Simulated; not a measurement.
# Br2F8In2, PBE: a self-consistent calculation at fixed positions

Program: an electronic-structure code (development build), plane waves with its own PAW datasets. The cell is a known structure type with other elements put in, at an estimated volume. It was generated, and needn't be a real material.

## Input

Lengths are in Å, energies in eV and positions fractional. Keys for the starting density, mixing and convergence are left out.

```yaml
crystal:
  lattice:
    - [0.0, 5.928258, 0.0]
    - [5.928258, 0.0, 0.0]
    - [2.964129, 2.964129, -5.362128]
  atoms:
    - { symbol: Br, position: [0.5, 0.0, 0.0] }
    - { symbol: Br, position: [0.0, 0.5, 0.0] }
    - { symbol: F, position: [0.7652, 0.2652, 0.7676] }
    - { symbol: F, position: [0.2652, 0.4672, 0.7676] }
    - { symbol: F, position: [0.4672, 0.9672, 0.7676] }
    - { symbol: F, position: [0.9672, 0.7652, 0.7676] }
    - { symbol: F, position: [0.7348, 0.5328, 0.2324] }
    - { symbol: F, position: [0.2348, 0.7348, 0.2324] }
    - { symbol: F, position: [0.0328, 0.2348, 0.2324] }
    - { symbol: F, position: [0.5328, 0.0328, 0.2324] }
    - { symbol: In, position: [0.0, 0.0, 0.0] }
    - { symbol: In, position: [0.5, 0.5, 0.0] }
kpoints:
  mp_grid: { grid: [4, 4, 4], shift: [0.0, 0.0, 0.5] }
magnetization:
  spin_polarized: false
scf:
  occupations: { method: cold, width: 0.0731 }
  lower_state_search: "off"
hamiltonian:
  pseudopotentials: { kind: paw }
  xc: pbe
basis:
  ecutwfc: 420
```

## Result

- Free energy: -23214.7390 eV per cell, -1934.5616 eV per atom (its zero depends on the PAW datasets)
- Energy extrapolated to zero smearing: -23214.7390 eV per cell
- Valence electrons: 96
- k-points at the start of the run: 11
- Spin: not polarised

Electrons near each atom are the smooth valence density's integral over a sphere (radii in Å: Br 1.40, F 0.96, In 1.40). The spheres may overlap, only waves up to 11 Å⁻¹ are summed, and the values aren't ionic charges.

| Atom | Electrons |
|---|---|
| Br 1 | 8.10 |
| Br 2 | 8.10 |
| F 3 | 6.77 |
| F 4 | 6.77 |
| F 5 | 6.77 |
| F 6 | 6.77 |
| F 7 | 6.77 |
| F 8 | 6.77 |
| F 9 | 6.77 |
| F 10 | 6.77 |
| In 11 | 11.42 |
| In 12 | 11.42 |

Long-wave Fourier components of the smooth valence density, as its integral over the cell times exp(-iG·r), in electrons:

| h k l | d, Å | Re | Im |
|---|---|---|---|
| 0 0 1 | 5.362 | 36.7 | 0.00 |
| 1 1 1 | 4.192 | -6.44 | 0.00 |
| 1 -1 0 | 4.192 | -6.44 | 0.00 |
| 1 1 0 | 3.303 | 8.60 | 0.00 |
| 1 1 2 | 3.303 | 8.60 | 0.00 |
| 1 -1 1 | 3.303 | 8.60 | 0.00 |
| 1 -1 -1 | 3.303 | 8.60 | 0.00 |
| 0 2 1 | 2.964 | 7.02 | 0.00 |
| 2 0 1 | 2.964 | 7.02 | 0.00 |
| 0 0 2 | 2.681 | -21.4 | 0.00 |
| 0 2 0 | 2.594 | 15.6 | 0.00 |
| 0 2 2 | 2.594 | 15.6 | 0.00 |
| 2 0 0 | 2.594 | 15.6 | 0.00 |
| 2 0 2 | 2.594 | 15.6 | 0.00 |

This state isn't known to be the ground state.
